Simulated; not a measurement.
# Al2HgS4, a composed functional: a self-consistent calculation at fixed positions

Program: an electronic-structure code (development build), plane waves with its own PAW datasets. The cell is strained, with displaced atoms. It was generated, and needn't be a real material.

## Input

Lengths are in Å, energies in eV and positions fractional. Keys for the starting density, mixing and convergence are left out.

```yaml
crystal:
  lattice:
    - [0.118564, 5.550157, 0.045489]
    - [5.693074, 0.118564, -0.015144]
    - [2.919975, 2.791839, -5.225002]
  atoms:
    - { symbol: Al, position: [0.529962, 0.536567, 0.982248] }
    - { symbol: Hg, position: [0.987961, 0.010003, 0.972043] }
    - { symbol: Al, position: [0.758156, 0.260118, 0.479428] }
    - { symbol: S, position: [0.380204, 0.424071, 0.716747] }
    - { symbol: S, position: [0.580249, 0.112271, 0.263292] }
    - { symbol: S, position: [0.852148, 0.873887, 0.720313] }
    - { symbol: S, position: [0.155323, 0.631467, 0.236061] }
kpoints:
  mp_grid: { grid: [4, 4, 4], shift: [0.0, 0.0, 0.0] }
magnetization:
  spin_polarized: false
scf:
  occupations: { method: cold, width: 0.0722 }
  lower_state_search: "off"
hamiltonian:
  pseudopotentials: { kind: paw }
  xc: { exchange: { pbe: 0.89, b88: 0.11 }, correlation: lda }
basis:
  ecutwfc: 420
```

## Result

- Free energy: -18696.9517 eV per cell, -2670.9931 eV per atom (its zero depends on the PAW datasets)
- Energy extrapolated to zero smearing: -18696.9517 eV per cell
- Valence electrons: 50
- k-points at the start of the run: 36
- Spin: not polarised

Electrons near each atom are the smooth valence density's integral over a sphere (radii in Å: Al 1.40, Hg 1.40, S 1.32). The spheres may overlap, only waves up to 11 Å⁻¹ are summed, and the values aren't ionic charges.

| Atom | Electrons |
|---|---|
| Al 1 | 2.34 |
| Hg 2 | 18.64 |
| Al 3 | 2.04 |
| S 4 | 5.30 |
| S 5 | 5.35 |
| S 6 | 5.57 |
| S 7 | 5.40 |

Long-wave Fourier components of the smooth valence density, as its integral over the cell times exp(-iG·r), in electrons:

| h k l | d, Å | Re | Im |
|---|---|---|---|
| 0 0 1 | 5.240 | 14.7 | 2.78 |
| 0 1 1 | 5.012 | 13.8 | 2.65 |
| 0 1 0 | 4.988 | 14.5 | -0.63 |
| 1 0 0 | 4.936 | 13.0 | 1.86 |
| 1 0 1 | 4.869 | 13.2 | 3.03 |
| 1 1 1 | 4.058 | 14.9 | 2.21 |
| 1 -1 0 | 3.890 | 14.6 | 3.42 |
| 1 1 0 | 3.220 | 14.6 | 11.6 |
| 1 1 2 | 3.196 | 15.6 | -6.79 |
| 1 -1 -1 | 3.147 | 14.2 | -12.0 |
| 1 -1 1 | 3.100 | 10.9 | 15.0 |
| 0 1 2 | 2.985 | 12.5 | 3.30 |
| 1 0 -1 | 2.978 | 13.6 | -2.23 |
| 0 1 -1 | 2.969 | 12.1 | -1.66 |

This state isn't known to be the ground state.
